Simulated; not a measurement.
# Pt2In4S8, a composed functional: a self-consistent calculation at fixed positions

Program: an electronic-structure code (development build), plane waves with its own PAW datasets. The cell is a known structure type with other elements put in, then strained and with its atoms displaced. It was generated, and needn't be a real material.

## Input

Lengths are in Å, energies in eV and positions fractional. Keys for the starting density, mixing and convergence are left out.

```yaml
crystal:
  lattice:
    - [-0.018381, 5.397295, 5.392436]
    - [5.377486, -0.00434, 5.378395]
    - [5.381824, 5.387591, -0.008678]
  atoms:
    - { symbol: Pt, position: [0.997796, 0.005622, 0.004508] }
    - { symbol: Pt, position: [0.252304, 0.27244, 0.228836] }
    - { symbol: In, position: [0.654353, 0.615458, 0.618164] }
    - { symbol: In, position: [0.130781, 0.628684, 0.62678] }
    - { symbol: In, position: [0.622611, 0.60853, 0.158547] }
    - { symbol: In, position: [0.63347, 0.149269, 0.598877] }
    - { symbol: S, position: [0.389349, 0.369883, 0.413689] }
    - { symbol: S, position: [0.409365, 0.837568, 0.883823] }
    - { symbol: S, position: [0.382023, 0.389193, 0.833507] }
    - { symbol: S, position: [0.87013, 0.364517, 0.879463] }
    - { symbol: S, position: [0.852531, 0.38796, 0.389625] }
    - { symbol: S, position: [0.857947, 0.861681, 0.883594] }
    - { symbol: S, position: [0.380378, 0.834352, 0.38823] }
    - { symbol: S, position: [0.849666, 0.844216, 0.429242] }
kpoints:
  mp_grid: { grid: [3, 3, 3], shift: [0.0, 0.5, 0.0] }
magnetization:
  spin_polarized: false
scf:
  occupations: { method: fermi_dirac }
  lower_state_search: "off"
hamiltonian:
  pseudopotentials: { kind: paw }
  xc: { exchange: r2scan, correlation: pbe }
basis:
  ecutwfc: 500
```

## Result

- Free energy: -54767.2693 eV per cell, -3911.9478 eV per atom (its zero depends on the PAW datasets)
- Energy extrapolated to zero smearing: -54767.0883 eV per cell
- Valence electrons: 136
- k-points at the start of the run: 14
- Spin: not polarised

Electrons near each atom are the smooth valence density's integral over a sphere (radii in Å: Pt 1.40, In 1.40, S 1.32). The spheres may overlap, only waves up to 11 Å⁻¹ are summed, and the values aren't ionic charges.

| Atom | Electrons |
|---|---|
| Pt 1 | 16.80 |
| Pt 2 | 16.67 |
| In 3 | 11.56 |
| In 4 | 11.46 |
| In 5 | 11.46 |
| In 6 | 11.51 |
| S 7 | 5.50 |
| S 8 | 5.28 |
| S 9 | 5.43 |
| S 10 | 5.46 |
| S 11 | 5.51 |
| S 12 | 5.31 |
| S 13 | 5.41 |
| S 14 | 5.48 |

Long-wave Fourier components of the smooth valence density, as its integral over the cell times exp(-iG·r), in electrons:

| h k l | d, Å | Re | Im |
|---|---|---|---|
| 1 0 0 | 6.241 | -1.47 | 4.15 |
| 0 0 1 | 6.226 | -3.81 | -0.30 |
| 0 1 0 | 6.220 | -7.54 | -0.11 |
| 1 1 1 | 6.213 | -2.70 | -1.71 |
| 1 0 1 | 5.395 | 3.27 | -1.96 |
| 1 1 0 | 5.390 | 3.11 | 1.61 |
| 0 1 1 | 5.389 | 3.58 | -0.91 |
| 1 0 -1 | 3.819 | 26.1 | -6.52 |
| 1 -1 0 | 3.817 | 26.1 | 0.23 |
| 2 1 1 | 3.815 | 26.5 | 3.56 |
| 0 1 -1 | 3.811 | 26.9 | -3.22 |
| 1 1 2 | 3.808 | 27.0 | 4.80 |
| 1 2 1 | 3.803 | 26.1 | -2.57 |
| 2 0 1 | 3.257 | 21.9 | 21.0 |

This state isn't known to be the ground state.
